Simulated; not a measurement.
# As2Cs2H4O8, r2SCAN: a self-consistent calculation at fixed positions

Program: an electronic-structure code (development build), plane waves with its own PAW datasets. The cell is strained, with displaced atoms. It was generated, and needn't be a real material.

## Input

Lengths are in Å, energies in eV and positions fractional. Keys for the starting density, mixing and convergence are left out.

```yaml
crystal:
  lattice:
    - [-0.022035, 5.663735, 4.048783]
    - [-0.067203, -5.488294, 3.80127]
    - [5.734825, -0.064296, -3.990316]
  atoms:
    - { symbol: As, position: [0.010634, 0.98529, 0.989224] }
    - { symbol: As, position: [0.761959, 0.274084, 0.497817] }
    - { symbol: Cs, position: [0.491421, 0.497219, 0.997298] }
    - { symbol: Cs, position: [0.242546, 0.738743, 0.484164] }
    - { symbol: H, position: [0.001138, 0.651574, 0.917296] }
    - { symbol: H, position: [0.737482, 0.095565, 0.062579] }
    - { symbol: H, position: [0.844828, 0.987964, 0.593468] }
    - { symbol: H, position: [0.406741, 0.262441, 0.432842] }
    - { symbol: O, position: [0.232265, 0.274463, 0.248757] }
    - { symbol: O, position: [0.033621, 0.975247, 0.747236] }
    - { symbol: O, position: [0.717552, 0.260605, 0.246028] }
    - { symbol: O, position: [0.984659, 0.445825, 0.720219] }
    - { symbol: O, position: [0.042626, 0.780139, 0.066136] }
    - { symbol: O, position: [0.725747, 0.955171, 0.935071] }
    - { symbol: O, position: [0.727892, 0.978978, 0.443341] }
    - { symbol: O, position: [0.512374, 0.280856, 0.55104] }
kpoints:
  mp_grid: { grid: [3, 4, 3], shift: [0.5, 0.0, 0.5] }
magnetization:
  spin_polarized: false
scf:
  occupations: { method: fermi_dirac }
  lower_state_search: "off"
hamiltonian:
  pseudopotentials: { kind: paw }
  xc: r2scan
basis:
  ecutwfc: 500
```

## Result

- Free energy: -25712.6832 eV per cell, -1607.0427 eV per atom (its zero depends on the PAW datasets)
- Energy extrapolated to zero smearing: -25712.6832 eV per cell
- Valence electrons: 100
- k-points at the start of the run: 19
- Spin: not polarised

Electrons near each atom are the smooth valence density's integral over a sphere (radii in Å: As 1.40, Cs 1.40, H 0.66, O 0.95). The spheres may overlap, only waves up to 11 Å⁻¹ are summed, and the values aren't ionic charges.

| Atom | Electrons |
|---|---|
| As 1 | 16.03 |
| As 2 | 17.23 |
| Cs 3 | 6.69 |
| Cs 4 | 6.70 |
| H 5 | 1.07 |
| H 6 | 0.96 |
| H 7 | 0.91 |
| H 8 | 1.53 |
| O 9 | 5.70 |
| O 10 | 5.73 |
| O 11 | 5.83 |
| O 12 | 6.16 |
| O 13 | 6.00 |
| O 14 | 5.86 |
| O 15 | 5.87 |
| O 16 | 5.99 |

Long-wave Fourier components of the smooth valence density, as its integral over the cell times exp(-iG·r), in electrons:

| h k l | d, Å | Re | Im |
|---|---|---|---|
| 1 0 -1 | 5.713 | 16.1 | -18.2 |
| 0 0 1 | 5.689 | -1.33 | -0.05 |
| 1 0 0 | 5.644 | 16.9 | 15.5 |
| 1 -1 0 | 5.572 | 0.67 | -3.22 |
| 0 1 -1 | 5.556 | 18.0 | 17.5 |
| 0 1 0 | 5.446 | 14.9 | -15.8 |
| 1 -1 1 | 3.998 | 31.1 | 0.97 |
| 1 -1 -1 | 3.963 | 30.8 | -2.92 |
| 1 1 -1 | 3.921 | -2.18 | 2.05 |
| 1 0 -2 | 3.303 | 2.57 | 15.3 |
| 0 1 -2 | 3.281 | 14.6 | -2.97 |
| 2 0 -1 | 3.276 | 28.0 | -24.2 |
| 2 -1 -1 | 3.274 | 16.2 | -1.90 |
| 2 -1 0 | 3.271 | -3.16 | -20.5 |

This state isn't known to be the ground state.
